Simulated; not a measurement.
# Gd3YC4B3, PBEsol: a self-consistent calculation at fixed positions

Program: an electronic-structure code (development build), plane waves with its own PAW datasets. The cell is a crystal's, with a point defect. It was generated, and needn't be a real material.

## Input

Lengths are in Å, energies in eV and positions fractional. Keys for the starting density, mixing and convergence are left out.

```yaml
crystal:
  lattice:
    - [3.57119, -0.010127, 0.026025]
    - [-0.025341, 3.728108, 0.026954]
    - [-1.285659, -0.61608, 11.655103]
  atoms:
    - { symbol: Gd, position: [0.200382, 0.92603, 0.347647] }
    - { symbol: Gd, position: [0.785596, 0.057337, 0.65363] }
    - { symbol: Gd, position: [0.62441, 0.443877, 0.131683] }
    - { symbol: "Y", position: [0.39736, 0.559765, 0.875294] }
    - { symbol: C, position: [0.126776, 0.886329, 0.120965] }
    - { symbol: C, position: [0.865764, 0.022613, 0.884862] }
    - { symbol: C, position: [0.707324, 0.45598, 0.339062] }
    - { symbol: C, position: [0.32946, 0.525535, 0.671674] }
    - { symbol: B, position: [0.989641, 0.024405, 0.000677] }
    - { symbol: B, position: [0.72887, 0.492228, 0.448374] }
    - { symbol: B, position: [0.239793, 0.533756, 0.553167] }
kpoints:
  mp_grid: { grid: [5, 5, 2], shift: [0.5, 0.5, 0.5] }
magnetization:
  spin_polarized: false
scf:
  occupations: { method: fermi_dirac }
  lower_state_search: "off"
hamiltonian:
  pseudopotentials: { kind: paw }
  xc: pbesol
basis:
  ecutwfc: 420
```

## Result

- Free energy: -32905.5914 eV per cell, -2991.4174 eV per atom (its zero depends on the PAW datasets)
- Energy extrapolated to zero smearing: -32904.4257 eV per cell
- Valence electrons: 90
- k-points at the start of the run: 25
- Spin: not polarised

Electrons near each atom are the smooth valence density's integral over a sphere (radii in Å: Gd 1.40, Y 1.40, C 1.06, B 1.15). The spheres may overlap, only waves up to 11 Å⁻¹ are summed, and the values aren't ionic charges.

| Atom | Electrons |
|---|---|
| Gd 1 | 15.91 |
| Gd 2 | 15.91 |
| Gd 3 | 16.03 |
| Y 4 | 9.01 |
| C 5 | 3.81 |
| C 6 | 4.02 |
| C 7 | 4.22 |
| C 8 | 4.05 |
| B 9 | 3.70 |
| B 10 | 3.57 |
| B 11 | 3.25 |

Long-wave Fourier components of the smooth valence density, as its integral over the cell times exp(-iG·r), in electrons:

| h k l | d, Å | Re | Im |
|---|---|---|---|
| 0 0 1 | 11.668 | -1.47 | -5.26 |
| 0 0 2 | 5.834 | -8.47 | -6.23 |
| 0 0 3 | 3.889 | 11.8 | -3.70 |
| 0 1 0 | 3.724 | 2.49 | 0.54 |
| 0 1 -1 | 3.596 | -16.5 | -6.07 |
| 1 0 0 | 3.552 | -3.85 | 5.44 |
| 0 1 1 | 3.502 | -9.27 | 3.73 |
| 1 0 -1 | 3.500 | 0.00 | 1.57 |
| 1 0 1 | 3.305 | -13.8 | 4.13 |
| 0 1 -2 | 3.206 | 6.97 | -5.09 |
| 1 0 -2 | 3.183 | -20.0 | -4.86 |
| 0 1 2 | 3.076 | -14.5 | 5.25 |
| 0 0 4 | 2.917 | -36.0 | 2.66 |
| 1 0 2 | 2.905 | 21.1 | 3.69 |

This state isn't known to be the ground state.
